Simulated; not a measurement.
# Si4Zn4Ba2, a composed functional: a self-consistent calculation at fixed positions

Program: an electronic-structure code (development build), plane waves with its own PAW datasets. The cell is a known structure type with other elements put in, at an estimated volume, with no exact symmetry. It was generated, and needn't be a real material.

## Input

Lengths are in Å, energies in eV and positions fractional. Keys for the starting density, mixing and convergence are left out.

```yaml
crystal:
  lattice:
    - [4.44189599, -0.02132562, 0.01738502]
    - [-0.02132562, 4.40912988, 0.00656466]
    - [0.04199698, 0.01585875, 10.7165489]
  atoms:
    - { symbol: Si, position: [0.99527, 0.475753, 0.869513] }
    - { symbol: Si, position: [0.491166, 0.989742, 0.148992] }
    - { symbol: Zn, position: [0.018349, 0.541381, 0.618729] }
    - { symbol: Zn, position: [0.517938, 0.994032, 0.367846] }
    - { symbol: Ba, position: [0.96589, 0.503183, 0.253484] }
    - { symbol: Ba, position: [0.476278, 0.995295, 0.750147] }
    - { symbol: Si, position: [0.996594, 0.982065, 0.484499] }
    - { symbol: Si, position: [0.518181, 0.539723, 0.506323] }
    - { symbol: Zn, position: [0.003298, 0.987495, 0.994371] }
    - { symbol: Zn, position: [0.525666, 0.481359, 0.98581] }
kpoints:
  mp_grid: { grid: [4, 4, 2], shift: [0.0, 0.0, 0.5] }
magnetization:
  spin_polarized: false
scf:
  occupations: { method: fermi_dirac, width: 0.0161 }
  lower_state_search: "off"
hamiltonian:
  pseudopotentials: { kind: paw }
  xc: { exchange: r2scan, correlation: pbe }
basis:
  ecutwfc: 500
```

## Result

- Free energy: -27786.7962 eV per cell, -2778.6796 eV per atom (its zero depends on the PAW datasets)
- Energy extrapolated to zero smearing: -27786.7955 eV per cell
- Valence electrons: 84
- k-points at the start of the run: 16
- Spin: not polarised

Electrons near each atom are the smooth valence density's integral over a sphere (radii in Å: Si 1.40, Zn 1.40, Ba 1.40). The spheres may overlap, only waves up to 11 Å⁻¹ are summed, and the values aren't ionic charges.

| Atom | Electrons |
|---|---|
| Si 1 | 3.36 |
| Si 2 | 3.24 |
| Zn 3 | 11.41 |
| Zn 4 | 11.53 |
| Ba 5 | 7.45 |
| Ba 6 | 7.41 |
| Si 7 | 3.23 |
| Si 8 | 3.22 |
| Zn 9 | 11.22 |
| Zn 10 | 11.24 |

Long-wave Fourier components of the smooth valence density, as its integral over the cell times exp(-iG·r), in electrons:

| h k l | d, Å | Re | Im |
|---|---|---|---|
| 0 0 1 | 10.716 | 4.03 | 0.25 |
| 0 0 2 | 5.358 | 11.4 | 3.31 |
| 1 0 0 | 4.442 | 0.09 | 2.00 |
| 0 1 0 | 4.409 | 0.41 | 3.44 |
| 1 0 1 | 4.115 | 2.90 | 6.77 |
| 1 0 -1 | 4.092 | -3.59 | -4.57 |
| 0 1 1 | 4.082 | -0.73 | -10.2 |
| 0 1 -1 | 4.073 | 1.39 | 3.64 |
| 0 0 3 | 3.572 | 25.4 | 5.32 |
| 1 0 2 | 3.433 | -0.33 | -14.2 |
| 0 1 2 | 3.410 | 0.79 | 14.1 |
| 1 0 -2 | 3.406 | 4.58 | 16.2 |
| 0 1 -2 | 3.400 | -4.10 | -13.9 |
| 1 -1 0 | 3.144 | -7.35 | -4.25 |

This state isn't known to be the ground state.
